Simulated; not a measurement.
# Sr2Ni2O3, LDA: a self-consistent calculation at fixed positions

Program: an electronic-structure code (development build), plane waves with its own PAW datasets. The cell is a crystal's, with a point defect. It was generated, and needn't be a real material.

## Input

Lengths are in Å, energies in eV and positions fractional. Keys for the starting density, mixing and convergence are left out.

```yaml
crystal:
  lattice:
    - [3.566831, 0.008296, 0.007723]
    - [1.764462, -8.187924, -0.018267]
    - [-0.008443, -0.010589, -3.92877]
  atoms:
    - { symbol: Sr, position: [0.317674, 0.344168, 0.749637] }
    - { symbol: Sr, position: [0.644698, 0.65788, 0.26418] }
    - { symbol: Ni, position: [0.091441, 0.877817, 0.732944], spin: 2, spin_axis: [1.0, 0.0, 0.0] }
    - { symbol: Ni, position: [0.899098, 0.097434, 0.203257], spin: 2, spin_axis: [-0.5, 0.86602, 0.0] }
    - { symbol: O, position: [0.963855, 0.10212, 0.752044] }
    - { symbol: O, position: [0.091748, 0.894599, 0.212702] }
    - { symbol: O, position: [0.797831, 0.343533, 0.276617] }
kpoints:
  mp_grid: { grid: [5, 3, 5], shift: [0.0, 0.5, 0.5] }
magnetization:
  noncollinear: true
  spin_orbit: false
scf:
  occupations: { method: fermi_dirac }
hamiltonian:
  pseudopotentials: { kind: paw }
  xc: lda
total_charge: 2
basis:
  ecutwfc: 420
```

## Result

- Free energy: -20119.8183 eV per cell, -2874.2598 eV per atom (its zero depends on the PAW datasets)
- Energy extrapolated to zero smearing: -20119.7247 eV per cell
- Valence electrons: 72
- k-points at the start of the run: 38
- Spin: spinor wavefunctions
- Total spin moment of the cell: about (1.4, 1.7, 0.0) μB

Electrons near each atom are the smooth valence density's integral over a sphere (radii in Å: Sr 1.40, Ni 1.38, O 0.95). The spheres may overlap, only waves up to 11 Å⁻¹ are summed, and the values aren't ionic charges. The spin moments are the program's own, under a smooth weight round each atom that overlaps its neighbours', so an atom can show some of a neighbour's spin and they needn't add up to the total.

| Atom | Electrons | Spin moment (x, y, z), μB |
|---|---|---|
| Sr 1 | 7.96 | 0.00, 0.01, 0.00 |
| Sr 2 | 7.96 | 0.00, 0.00, 0.00 |
| Ni 3 | 17.79 | 0.59, 0.73, 0.00 |
| Ni 4 | 18.35 | 0.43, 0.53, 0.00 |
| O 5 | 5.56 | 0.26, 0.32, 0.00 |
| O 6 | 5.65 | 0.19, 0.23, 0.00 |
| O 7 | 5.48 | 0.06, 0.07, 0.00 |

Long-wave Fourier components of the smooth valence density, as its integral over the cell times exp(-iG·r), in electrons:

| h k l | d, Å | Re | Im |
|---|---|---|---|
| 0 1 0 | 8.192 | 22.8 | -2.75 |
| 0 2 0 | 4.096 | 1.30 | 6.19 |
| 0 0 1 | 3.929 | 2.56 | -4.31 |
| 0 1 1 | 3.550 | -2.98 | -0.63 |
| 0 1 -1 | 3.535 | 11.0 | -4.45 |
| 1 0 0 | 3.489 | 28.0 | 3.13 |
| 1 1 0 | 3.482 | 35.8 | -2.82 |
| 1 -1 0 | 2.993 | 16.4 | -1.39 |
| 1 2 0 | 2.980 | 28.6 | 3.35 |
| 0 2 1 | 2.843 | -18.8 | -6.37 |
| 0 2 -1 | 2.828 | 22.7 | -2.42 |
| 0 3 0 | 2.731 | -2.82 | -4.16 |
| 1 0 -1 | 2.615 | -18.6 | 0.39 |
| 1 1 -1 | 2.610 | 13.2 | 3.90 |

This state isn't known to be the ground state.
